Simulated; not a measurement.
# O2S2Pd2GeDy, PBE: a self-consistent calculation at fixed positions

Program: an electronic-structure code (development build), plane waves with its own PAW datasets. The cell is a stack of two films. It was generated, and needn't be a real material.

## Input

Lengths are in Å, energies in eV and positions fractional. Keys for the starting density, mixing and convergence are left out.

```yaml
crystal:
  lattice:
    - [4.186264, 0.103979, -0.069502]
    - [2.003084, -3.404973, -0.173066]
    - [-0.161849, 0.37192, 9.473697]
  atoms:
    - { symbol: O, position: [0.788518, 0.65832, 0.033439] }
    - { symbol: O, position: [0.143609, 0.966713, 0.273719] }
    - { symbol: S, position: [0.481687, 0.323558, 0.164538] }
    - { symbol: S, position: [0.797341, 0.678514, 0.381029] }
    - { symbol: Pd, position: [0.702868, 0.095356, 0.914097] }
    - { symbol: Pd, position: [0.964914, 0.467911, 0.664469] }
    - { symbol: Ge, position: [0.371934, 0.720853, 0.803523] }
    - { symbol: Dy, position: [0.631576, 0.115037, 0.567522] }
kpoints:
  mp_grid: { grid: [5, 5, 2], shift: [0.0, 0.5, 0.5] }
magnetization:
  spin_polarized: false
scf:
  occupations: { method: gaussian, width: 0.0201 }
  lower_state_search: "off"
hamiltonian:
  pseudopotentials: { kind: paw }
  xc: pbe
basis:
  ecutwfc: 420
```

## Result

- Free energy: -31773.0526 eV per cell, -3971.6316 eV per atom (its zero depends on the PAW datasets)
- Energy extrapolated to zero smearing: -31773.0494 eV per cell
- Valence electrons: 94
- k-points at the start of the run: 25
- Spin: not polarised

Electrons near each atom are the smooth valence density's integral over a sphere (radii in Å: O 0.95, S 1.32, Pd 1.40, Ge 1.40, Dy 1.40). The spheres may overlap, only waves up to 11 Å⁻¹ are summed, and the values aren't ionic charges.

| Atom | Electrons |
|---|---|
| O 1 | 5.38 |
| O 2 | 5.24 |
| S 3 | 4.74 |
| S 4 | 5.26 |
| Pd 5 | 17.37 |
| Pd 6 | 17.61 |
| Ge 7 | 12.97 |
| Dy 8 | 18.46 |

Long-wave Fourier components of the smooth valence density, as its integral over the cell times exp(-iG·r), in electrons:

| h k l | d, Å | Re | Im |
|---|---|---|---|
| 0 0 1 | 9.447 | -3.23 | 28.4 |
| 0 0 2 | 4.723 | -0.50 | -4.90 |
| 1 0 0 | 3.661 | -5.99 | 22.3 |
| 1 1 0 | 3.493 | -2.67 | 13.0 |
| 0 1 0 | 3.445 | 5.81 | -3.62 |
| 1 0 1 | 3.426 | -11.8 | -3.21 |
| 1 0 -1 | 3.401 | 1.96 | 2.87 |
| 1 1 -1 | 3.355 | 13.4 | 0.75 |
| 0 1 -1 | 3.324 | 0.83 | 11.8 |
| 1 1 1 | 3.203 | 6.39 | -2.18 |
| 0 1 1 | 3.156 | 3.51 | 2.08 |
| 0 0 3 | 3.149 | 3.84 | 18.8 |
| 1 1 -2 | 2.910 | -8.72 | 3.06 |
| 1 0 2 | 2.908 | -3.74 | 15.2 |

This state isn't known to be the ground state.
